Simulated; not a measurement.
# Cu2As2Mg2Ag2S2, r2SCAN +U: a self-consistent calculation at fixed positions

Program: an electronic-structure code (development build), plane waves with its own PAW datasets. The cell is a stack of two films. It was generated, and needn't be a real material.

## Input

Lengths are in Å, energies in eV and positions fractional. Keys for the starting density, mixing and convergence are left out.

```yaml
crystal:
  lattice:
    - [3.909524, 0.00183, -0.069727]
    - [0.00183, 4.015993, -0.076395]
    - [-0.211221, -0.231419, 11.542472]
  atoms:
    - { symbol: Cu, position: [0.564729, 0.687377, 0.272381], spin: 1.0 }
    - { symbol: Cu, position: [0.059385, 0.220385, 0.275676], spin: 1.0 }
    - { symbol: As, position: [0.110599, 0.694579, 0.109071] }
    - { symbol: As, position: [0.558727, 0.138816, 0.439788] }
    - { symbol: Mg, position: [0.076266, 0.645663, 0.412635] }
    - { symbol: Mg, position: [0.574574, 0.129222, 0.137781] }
    - { symbol: Ag, position: [0.877971, 0.168341, 0.661933] }
    - { symbol: Ag, position: [0.338795, 0.7519, 0.880028] }
    - { symbol: S, position: [0.268455, 0.698748, 0.685029] }
    - { symbol: S, position: [0.745377, 0.306544, 0.899665] }
kpoints:
  mp_grid: { grid: [5, 5, 2], shift: [0.0, 0.0, 0.5] }
magnetization:
  spin_polarized: true
scf:
  occupations: { method: fermi_dirac }
hamiltonian:
  pseudopotentials: { kind: paw }
  xc: r2scan
  hubbard:
    projectors: all-electron-ortho-atomic
    sites: [{ species: Cu, l: d, u_eff: 5.5 }]
basis:
  ecutwfc: 500
```

## Result

- Free energy: -43862.9915 eV per cell, -4386.2991 eV per atom (its zero depends on the PAW datasets)
- Energy extrapolated to zero smearing: -43862.9030 eV per cell
- Valence electrons: 138
- k-points at the start of the run: 25
- Spin: collinear, with every site's spin moment under 0.01 μB

Electrons near each atom are the smooth valence density's integral over a sphere (radii in Å: Cu 1.40, As 1.40, Mg 1.40, Ag 1.40, S 1.32). The spheres may overlap, only waves up to 11 Å⁻¹ are summed, and the values aren't ionic charges.

| Atom | Electrons |
|---|---|
| Cu 1 | 18.70 |
| Cu 2 | 18.64 |
| As 3 | 14.04 |
| As 4 | 14.04 |
| Mg 5 | 9.07 |
| Mg 6 | 9.13 |
| Ag 7 | 17.97 |
| Ag 8 | 18.13 |
| S 9 | 5.35 |
| S 10 | 5.20 |

Long-wave Fourier components of the smooth valence density, as its integral over the cell times exp(-iG·r), in electrons:

| h k l | d, Å | Re | Im |
|---|---|---|---|
| 0 0 1 | 11.530 | -3.74 | -26.9 |
| 0 0 2 | 5.765 | -27.0 | 8.50 |
| 0 1 0 | 4.014 | 5.93 | 3.52 |
| 1 0 0 | 3.908 | 0.50 | -5.02 |
| 0 0 3 | 3.844 | 5.30 | 11.1 |
| 0 1 -1 | 3.837 | -7.59 | 15.6 |
| 0 1 1 | 3.745 | -4.84 | 26.8 |
| 1 0 -1 | 3.742 | -4.03 | -17.1 |
| 1 0 1 | 3.661 | -5.64 | -10.9 |
| 0 1 -2 | 3.356 | 15.0 | 11.0 |
| 1 0 -2 | 3.290 | -17.9 | 14.5 |
| 0 1 2 | 3.235 | -11.4 | -4.05 |
| 1 0 2 | 3.182 | 5.50 | -20.2 |
| 0 0 4 | 2.883 | -17.3 | 12.8 |

This state isn't known to be the ground state.
